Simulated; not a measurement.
# Co3S2Sn2, r2SCAN: a self-consistent calculation at fixed positions

Program: an electronic-structure code (development build), plane waves with its own PAW datasets. The cell is strained, with displaced atoms. It was generated, and needn't be a real material.

## Input

Lengths are in Å, energies in eV and positions fractional. Keys for the starting density, mixing and convergence are left out.

```yaml
crystal:
  lattice:
    - [2.654178, 4.652885, -0.007145]
    - [-2.652243, 4.651768, -0.019088]
    - [0.00911, -3.113918, 4.397616]
  atoms:
    - { symbol: Co, position: [0.022912, 0.999926, 0.531506] }
    - { symbol: Co, position: [0.525372, 0.012271, 0.548083] }
    - { symbol: Co, position: [0.932973, 0.510507, 0.468767] }
    - { symbol: S, position: [0.278532, 0.308393, 0.861563] }
    - { symbol: S, position: [0.717469, 0.67684, 0.129925] }
    - { symbol: Sn, position: [0.498918, 0.475314, 0.468706] }
    - { symbol: Sn, position: [0.023255, 0.963451, 0.969015] }
kpoints:
  mp_grid: { grid: [4, 4, 4], shift: [0.0, 0.0, 0.5] }
magnetization:
  spin_polarized: false
scf:
  occupations: { method: fermi_dirac }
  lower_state_search: "off"
hamiltonian:
  pseudopotentials: { kind: paw }
  xc: r2scan
basis:
  ecutwfc: 500
```

## Result

- Free energy: -29284.1389 eV per cell, -4183.4484 eV per atom (its zero depends on the PAW datasets)
- Energy extrapolated to zero smearing: -29284.0611 eV per cell
- Valence electrons: 91
- k-points at the start of the run: 32
- Spin: not polarised

Electrons near each atom are the smooth valence density's integral over a sphere (radii in Å: Co 1.39, S 1.32, Sn 1.40). The spheres may overlap, only waves up to 11 Å⁻¹ are summed, and the values aren't ionic charges.

| Atom | Electrons |
|---|---|
| Co 1 | 17.05 |
| Co 2 | 17.12 |
| Co 3 | 17.39 |
| S 4 | 5.65 |
| S 5 | 5.64 |
| Sn 6 | 12.35 |
| Sn 7 | 12.31 |

Long-wave Fourier components of the smooth valence density, as its integral over the cell times exp(-iG·r), in electrons:

| h k l | d, Å | Re | Im |
|---|---|---|---|
| 1 1 -1 | 4.394 | 13.4 | 1.64 |
| 0 0 1 | 4.389 | -37.3 | 4.55 |
| 1 0 0 | 4.353 | 11.7 | 4.66 |
| 0 1 0 | 4.341 | 11.2 | 0.47 |
| 1 1 0 | 3.789 | 0.51 | -1.60 |
| 0 1 -1 | 3.787 | -1.23 | -9.79 |
| 1 0 -1 | 3.774 | -1.24 | -6.82 |
| 1 1 -2 | 2.694 | 5.42 | -4.75 |
| 1 0 1 | 2.680 | 6.77 | -6.28 |
| 2 1 -1 | 2.678 | 4.74 | 6.85 |
| 1 2 -1 | 2.677 | 6.64 | 0.13 |
| 0 1 1 | 2.670 | 4.36 | 14.0 |
| 1 -1 0 | 2.653 | 7.33 | -10.2 |
| 0 1 -2 | 2.293 | 6.95 | 14.8 |

This state isn't known to be the ground state.
